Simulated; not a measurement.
# PtC2, RPBE: a self-consistent calculation at fixed positions

Program: an electronic-structure code (development build), plane waves with its own PAW datasets. The cell is a known structure type with other elements put in, at an estimated volume. It was generated, and needn't be a real material.

## Input

Lengths are in Å, energies in eV and positions fractional. Keys for the starting density, mixing and convergence are left out.

```yaml
crystal:
  lattice:
    - [0.0, 2.623995, 2.623995]
    - [2.623995, 0.0, 2.623995]
    - [2.623995, 2.623995, 0.0]
  atoms:
    - { symbol: Pt, position: [0.0, 0.0, 0.0] }
    - { symbol: C, position: [0.25, 0.25, 0.25] }
    - { symbol: C, position: [0.75, 0.75, 0.75] }
kpoints:
  mp_grid: { grid: [6, 6, 6], shift: [0.0, 0.0, 0.0] }
magnetization:
  spin_polarized: false
scf:
  occupations: { method: fermi_dirac }
  lower_state_search: "off"
hamiltonian:
  pseudopotentials: { kind: paw }
  xc: rpbe
basis:
  ecutwfc: 420
```

## Result

- Free energy: -13035.0176 eV per cell, -4345.0059 eV per atom (its zero depends on the PAW datasets)
- Energy extrapolated to zero smearing: -13034.9783 eV per cell
- Valence electrons: 26
- k-points at the start of the run: 16
- Spin: not polarised

Electrons near each atom are the smooth valence density's integral over a sphere (radii in Å: Pt 1.40, C 1.06). The spheres may overlap, only waves up to 11 Å⁻¹ are summed, and the values aren't ionic charges.

| Atom | Electrons |
|---|---|
| Pt 1 | 17.11 |
| C 2 | 3.40 |
| C 3 | 3.40 |

Long-wave Fourier components of the smooth valence density, as its integral over the cell times exp(-iG·r), in electrons:

| h k l | d, Å | Re | Im |
|---|---|---|---|
| 0 1 0 | 3.030 | 10.8 | 0.00 |
| 1 0 0 | 3.030 | 10.8 | 0.00 |
| 1 1 1 | 3.030 | 10.8 | 0.00 |
| 0 0 1 | 3.030 | 10.8 | 0.00 |
| 0 1 1 | 2.624 | 5.62 | 0.00 |
| 1 0 1 | 2.624 | 5.62 | 0.00 |
| 1 1 0 | 2.624 | 5.62 | 0.00 |
| 1 1 2 | 1.855 | 7.26 | 0.00 |
| 1 -1 0 | 1.855 | 7.26 | 0.00 |
| 0 1 -1 | 1.855 | 7.26 | 0.00 |
| 1 0 -1 | 1.855 | 7.26 | 0.00 |
| 1 2 1 | 1.855 | 7.26 | 0.00 |
| 2 1 1 | 1.855 | 7.26 | 0.00 |
| 0 2 1 | 1.582 | 3.81 | 0.00 |

This state isn't known to be the ground state.
